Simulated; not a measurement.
# Cs2Y2Cd2Se6, r2SCAN: a self-consistent calculation at fixed positions

Program: an electronic-structure code (development build), plane waves with its own PAW datasets. The cell is strained, with displaced atoms. It was generated, and needn't be a real material.

## Input

Lengths are in Å, energies in eV and positions fractional. Keys for the starting density, mixing and convergence are left out.

```yaml
crystal:
  lattice:
    - [4.240371, -0.104497, -0.028177]
    - [2.315183, -7.939729, 0.134516]
    - [0.073549, 0.20787, -11.389331]
  atoms:
    - { symbol: Cs, position: [0.753302, 0.517954, 0.743221] }
    - { symbol: Cs, position: [0.283896, 0.493631, 0.242386] }
    - { symbol: "Y", position: [0.9798, 0.993112, 0.00165] }
    - { symbol: "Y", position: [0.005712, 0.000647, 0.489937] }
    - { symbol: Cd, position: [0.481426, 0.088722, 0.748052] }
    - { symbol: Cd, position: [0.540185, 0.897049, 0.244256] }
    - { symbol: Se, position: [0.367422, 0.235554, 0.964862] }
    - { symbol: Se, position: [0.613681, 0.765415, 0.450484] }
    - { symbol: Se, position: [0.618209, 0.770179, 0.042143] }
    - { symbol: Se, position: [0.392145, 0.244805, 0.568014] }
    - { symbol: Se, position: [0.995432, 0.895231, 0.758062] }
    - { symbol: Se, position: [0.929092, 0.134778, 0.220493] }
kpoints:
  mp_grid: { grid: [5, 3, 2], shift: [0.0, 0.5, 0.0] }
magnetization:
  spin_polarized: false
scf:
  occupations: { method: cold, width: 0.0145 }
  lower_state_search: "off"
hamiltonian:
  pseudopotentials: { kind: paw }
  xc: r2scan
basis:
  ecutwfc: 500
```

## Result

- Free energy: -68513.9914 eV per cell, -5709.4993 eV per atom (its zero depends on the PAW datasets)
- Energy extrapolated to zero smearing: -68513.9914 eV per cell
- Valence electrons: 176
- k-points at the start of the run: 16
- Spin: not polarised

Electrons near each atom are the smooth valence density's integral over a sphere (radii in Å: Cs 1.40, Y 1.40, Cd 1.40, Se 1.40). The spheres may overlap, only waves up to 11 Å⁻¹ are summed, and the values aren't ionic charges.

| Atom | Electrons |
|---|---|
| Cs 1 | 6.68 |
| Cs 2 | 6.71 |
| Y 3 | 8.83 |
| Y 4 | 8.68 |
| Cd 5 | 19.00 |
| Cd 6 | 18.80 |
| Se 7 | 15.10 |
| Se 8 | 15.12 |
| Se 9 | 15.19 |
| Se 10 | 15.16 |
| Se 11 | 15.28 |
| Se 12 | 15.10 |

Long-wave Fourier components of the smooth valence density, as its integral over the cell times exp(-iG·r), in electrons:

| h k l | d, Å | Re | Im |
|---|---|---|---|
| 0 0 1 | 11.383 | 5.52 | 0.57 |
| 0 1 0 | 7.876 | 62.0 | -0.02 |
| 0 1 -1 | 6.594 | -13.2 | -3.40 |
| 0 1 1 | 6.366 | 21.2 | 0.43 |
| 0 0 2 | 5.691 | -12.0 | -9.28 |
| 0 1 -2 | 4.697 | -7.09 | 2.94 |
| 0 1 2 | 4.533 | -26.1 | -0.34 |
| 1 1 0 | 4.143 | -31.3 | 5.13 |
| 1 0 0 | 4.041 | -31.6 | 8.26 |
| 0 2 0 | 3.938 | -14.8 | 3.06 |
| 1 1 1 | 3.898 | -27.6 | -3.42 |
| 1 1 -1 | 3.888 | 26.4 | 3.64 |
| 1 0 1 | 3.836 | 15.0 | 1.35 |
| 0 0 3 | 3.794 | -1.76 | -2.57 |

This state isn't known to be the ground state.
